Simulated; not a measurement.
# I6CsBr, r2SCANh: a self-consistent calculation at fixed positions

Program: an electronic-structure code (development build), plane waves with its own PAW datasets. The cell is a known structure type with other elements put in, then strained and with its atoms displaced. It was generated, and needn't be a real material.

## Input

Lengths are in Å, energies in eV and positions fractional. Keys for the starting density, mixing and convergence are left out.

```yaml
crystal:
  lattice:
    - [6.919897, 0.035806, 0.007009]
    - [-0.747894, 6.857404, 0.000839]
    - [-0.781104, -0.878477, 6.978857]
  atoms:
    - { symbol: I, position: [0.09867, 0.803182, 0.695609] }
    - { symbol: I, position: [0.712949, 0.095189, 0.80453] }
    - { symbol: I, position: [0.803741, 0.702697, 0.06859] }
    - { symbol: I, position: [0.90951, 0.162164, 0.290814] }
    - { symbol: I, position: [0.277256, 0.917161, 0.179648] }
    - { symbol: I, position: [0.196014, 0.28306, 0.929097] }
    - { symbol: Cs, position: [0.512731, 0.510885, 0.490383] }
    - { symbol: Br, position: [0.982596, 0.992599, 0.981357] }
kpoints:
  mp_grid: { grid: [2, 2, 2], shift: [0, 0, 0] }
magnetization:
  spin_polarized: false
scf:
  occupations: { method: fermi_dirac, width: 0.1333 }
hamiltonian:
  pseudopotentials: { kind: paw }
  xc: r2scanh
basis:
  ecutwfc: 500
```

## Result

The hybrid ran on the mesh above. Its free energy and density were then corrected to a 3×3×3 mesh, by adding the change that an r2SCAN run showed between the two meshes.

- Free energy: -53642.7998 eV per cell, -6705.3500 eV per atom (its zero depends on the PAW datasets)
- Valence electrons: 118
- k-points at the start of the run: 8
- Spin: not polarised

Electrons near each atom are the smooth valence density's integral over a sphere (radii in Å: I 1.40, Cs 1.40, Br 1.40). The spheres may overlap, only waves up to 11 Å⁻¹ are summed, and the values aren't ionic charges.

| Atom | Electrons |
|---|---|
| I 1 | 15.14 |
| I 2 | 15.25 |
| I 3 | 15.21 |
| I 4 | 15.17 |
| I 5 | 15.21 |
| I 6 | 15.20 |
| Cs 7 | 6.66 |
| Br 8 | 6.89 |

Long-wave Fourier components of the smooth valence density, as its integral over the cell times exp(-iG·r), in electrons:

| h k l | d, Å | Re | Im |
|---|---|---|---|
| 0 0 1 | 6.980 | 29.0 | 0.60 |
| 1 0 0 | 6.831 | 27.9 | 0.28 |
| 0 1 0 | 6.808 | 29.8 | 0.85 |
| 1 0 -1 | 5.213 | 9.25 | 0.15 |
| 0 1 -1 | 5.207 | 8.76 | 0.04 |
| 1 -1 0 | 5.131 | 10.3 | -1.58 |
| 1 0 1 | 4.607 | 9.84 | -0.92 |
| 0 1 1 | 4.597 | 10.1 | -2.86 |
| 1 1 0 | 4.563 | 15.0 | 0.46 |
| 1 1 -1 | 4.146 | 6.46 | -0.97 |
| 1 -1 1 | 4.137 | 13.4 | -5.03 |
| 1 -1 -1 | 4.132 | 11.8 | 3.06 |
| 1 1 1 | 3.559 | -54.3 | -2.70 |
| 0 0 2 | 3.490 | -13.3 | -1.77 |

This state isn't known to be the ground state.
